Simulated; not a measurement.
# TaC, PBE: a self-consistent calculation at fixed positions

Program: an electronic-structure code (development build), plane waves with its own PAW datasets. The cell is a known structure type with other elements put in, at an estimated volume. It was generated, and needn't be a real material.

## Input

Lengths are in Å, energies in eV and positions fractional. Keys for the starting density, mixing and convergence are left out.

```yaml
crystal:
  lattice:
    - [0.0, 2.377168, 2.377168]
    - [2.377168, 0.0, 2.377168]
    - [2.377168, 2.377168, 0.0]
  atoms:
    - { symbol: Ta, position: [0.0, 0.0, 0.0] }
    - { symbol: C, position: [0.5, 0.5, 0.5] }
kpoints:
  mp_grid: { grid: [7, 7, 7], shift: [0.0, 0.0, 0.0] }
magnetization:
  spin_polarized: false
scf:
  occupations: { method: fermi_dirac }
  lower_state_search: "off"
hamiltonian:
  pseudopotentials: { kind: paw }
  xc: pbe
basis:
  ecutwfc: 420
```

## Result

- Free energy: -10183.7460 eV per cell, -5091.8730 eV per atom (its zero depends on the PAW datasets)
- Energy extrapolated to zero smearing: -10183.7348 eV per cell
- Valence electrons: 17
- k-points at the start of the run: 20
- Spin: not polarised

Electrons near each atom are the smooth valence density's integral over a sphere (radii in Å: Ta 1.40, C 1.06). The spheres may overlap, only waves up to 11 Å⁻¹ are summed, and the values aren't ionic charges.

| Atom | Electrons |
|---|---|
| Ta 1 | 11.04 |
| C 2 | 3.76 |

Long-wave Fourier components of the smooth valence density, as its integral over the cell times exp(-iG·r), in electrons:

| h k l | d, Å | Re | Im |
|---|---|---|---|
| 0 0 1 | 2.745 | 3.65 | 0.00 |
| 0 1 0 | 2.745 | 3.65 | 0.00 |
| 1 0 0 | 2.745 | 3.65 | 0.00 |
| 1 1 1 | 2.745 | 3.65 | 0.00 |
| 0 1 1 | 2.377 | 6.40 | 0.00 |
| 1 0 1 | 2.377 | 6.40 | 0.00 |
| 1 1 0 | 2.377 | 6.40 | 0.00 |
| 1 2 1 | 1.681 | 2.94 | 0.00 |
| 2 1 1 | 1.681 | 2.94 | 0.00 |
| 0 1 -1 | 1.681 | 2.94 | 0.00 |
| 1 0 -1 | 1.681 | 2.94 | 0.00 |
| 1 1 2 | 1.681 | 2.94 | 0.00 |
| 1 -1 0 | 1.681 | 2.94 | 0.00 |
| 0 1 2 | 1.433 | 1.03 | 0.00 |

This state isn't known to be the ground state.
